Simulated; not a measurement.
# Co2Li2S2, r2SCAN: a self-consistent calculation at fixed positions

Program: an electronic-structure code (development build), plane waves with its own PAW datasets. The cell is a known structure type with other elements put in, at an estimated volume. It was generated, and needn't be a real material.

## Input

Lengths are in Å, energies in eV and positions fractional. Keys for the starting density, mixing and convergence are left out.

```yaml
crystal:
  lattice:
    - [4.419879, 0.0, 0.0]
    - [0.0, 5.307846, 0.0]
    - [0.0, 0.0, 3.272506]
  atoms:
    - { symbol: Co, position: [0.2806, 0.0, 0.0] }
    - { symbol: Co, position: [0.7194, 0.5, 0.5] }
    - { symbol: Li, position: [0.0412, 0.374, 0.0] }
    - { symbol: Li, position: [0.9588, 0.874, 0.5] }
    - { symbol: S, position: [0.454, 0.6337, 0.0] }
    - { symbol: S, position: [0.546, 0.1337, 0.5] }
kpoints:
  mp_grid: { grid: [4, 4, 6], shift: [0.5, 0.0, 0.0] }
magnetization:
  spin_polarized: false
scf:
  occupations: { method: fermi_dirac }
  lower_state_search: "off"
hamiltonian:
  pseudopotentials: { kind: paw }
  xc: r2scan
basis:
  ecutwfc: 500
```

## Result

- Free energy: -12483.8176 eV per cell, -2080.6363 eV per atom (its zero depends on the PAW datasets)
- Energy extrapolated to zero smearing: -12483.7365 eV per cell
- Valence electrons: 52
- k-points at the start of the run: 24
- Spin: not polarised

Electrons near each atom are the smooth valence density's integral over a sphere (radii in Å: Co 1.39, Li 1.40, S 1.32). The spheres may overlap, only waves up to 11 Å⁻¹ are summed, and the values aren't ionic charges.

| Atom | Electrons |
|---|---|
| Co 1 | 17.33 |
| Co 2 | 17.33 |
| Li 3 | 3.17 |
| Li 4 | 3.17 |
| S 5 | 5.76 |
| S 6 | 5.76 |

Long-wave Fourier components of the smooth valence density, as its integral over the cell times exp(-iG·r), in electrons:

| h k l | d, Å | Re | Im |
|---|---|---|---|
| 1 0 0 | 4.420 | -9.13 | 0.00 |
| 1 1 0 | 3.397 | 0.62 | -24.3 |
| 1 -1 0 | 3.397 | -0.62 | -24.3 |
| 0 1 1 | 2.786 | 18.8 | 0.91 |
| 0 1 -1 | 2.786 | 18.8 | 0.91 |
| 0 2 0 | 2.654 | 23.3 | -0.68 |
| 1 0 1 | 2.630 | 0.00 | -25.1 |
| 1 0 -1 | 2.630 | 0.00 | -25.1 |
| 1 1 1 | 2.357 | -4.55 | -4.32 |
| 1 1 -1 | 2.357 | -4.55 | -4.32 |
| 1 -1 1 | 2.357 | -4.55 | 4.32 |
| 1 -1 -1 | 2.357 | -4.55 | 4.32 |
| 1 2 0 | 2.275 | -3.91 | 5.51 |
| 1 -2 0 | 2.275 | -3.91 | -5.51 |

This state isn't known to be the ground state.
